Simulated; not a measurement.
# V2Rb2Br6, PBE0: a self-consistent calculation at fixed positions

Program: an electronic-structure code (development build), plane waves with its own PAW datasets. The cell matches entry 1530069 of the Crystallography Open Database, at 1.022 times its volume per atom.

## Input

Lengths are in Å, energies in eV and positions fractional. Keys for the starting density, mixing and convergence are left out.

```yaml
crystal:
  lattice:
    - [7.462985, 0.0, 0.0]
    - [-3.731493, 6.463138, 0.0]
    - [0.0, 0.0, 6.326613]
  atoms:
    - { symbol: V, position: [0.0, 0.0, 0.0] }
    - { symbol: V, position: [0.0, 0.0, 0.5] }
    - { symbol: Rb, position: [0.3333, 0.6667, 0.75] }
    - { symbol: Rb, position: [0.6666, 0.3333, 0.25] }
    - { symbol: Br, position: [0.1666, 0.3332, 0.25] }
    - { symbol: Br, position: [0.8334, 0.1666, 0.75] }
    - { symbol: Br, position: [0.6668, 0.8334, 0.25] }
    - { symbol: Br, position: [0.8334, 0.6668, 0.75] }
    - { symbol: Br, position: [0.1666, 0.8334, 0.25] }
    - { symbol: Br, position: [0.3332, 0.1666, 0.75] }
kpoints:
  mp_grid: { grid: [2, 2, 2], shift: [0, 0, 0] }
magnetization:
  spin_polarized: false
scf:
  occupations: { method: fermi_dirac }
hamiltonian:
  pseudopotentials: { kind: paw }
  xc: pbe0
basis:
  ecutwfc: 420
```

## Result

The hybrid ran on the mesh above. Its free energy and density were then corrected to a 3×3×3 mesh, by adding the change that a PBE run showed between the two meshes.

- Free energy: -29082.3555 eV per cell, -2908.2355 eV per atom (its zero depends on the PAW datasets)
- Valence electrons: 86
- k-points at the start of the run: 6
- Spin: not polarised

Electrons near each atom are the smooth valence density's integral over a sphere (radii in Å: V 1.40, Rb 1.40, Br 1.40). The spheres may overlap, only waves up to 11 Å⁻¹ are summed, and the values aren't ionic charges.

| Atom | Electrons |
|---|---|
| V 1 | 11.80 |
| V 2 | 11.80 |
| Rb 3 | 7.43 |
| Rb 4 | 7.43 |
| Br 5 | 6.13 |
| Br 6 | 6.14 |
| Br 7 | 6.14 |
| Br 8 | 6.13 |
| Br 9 | 6.14 |
| Br 10 | 6.14 |

Long-wave Fourier components of the smooth valence density, as its integral over the cell times exp(-iG·r), in electrons:

| h k l | d, Å | Re | Im |
|---|---|---|---|
| 0 1 0 | 6.463 | 21.7 | 0.00 |
| 1 0 0 | 6.463 | 21.6 | 0.00 |
| 1 -1 0 | 6.463 | 21.6 | 0.00 |
| 0 1 1 | 4.521 | -2.08 | 0.00 |
| 0 1 -1 | 4.521 | 2.08 | 0.00 |
| 1 0 1 | 4.521 | 2.26 | 0.00 |
| 1 0 -1 | 4.521 | -2.26 | 0.00 |
| 1 -1 1 | 4.521 | -2.26 | 0.00 |
| 1 -1 -1 | 4.521 | 2.26 | 0.00 |
| 1 1 0 | 3.732 | 21.3 | 0.00 |
| 1 -2 0 | 3.732 | 21.3 | 0.00 |
| 2 -1 0 | 3.732 | 21.3 | 0.01 |
| 0 2 0 | 3.232 | 3.11 | 0.00 |
| 2 0 0 | 3.232 | 3.13 | 0.00 |

This state isn't known to be the ground state.
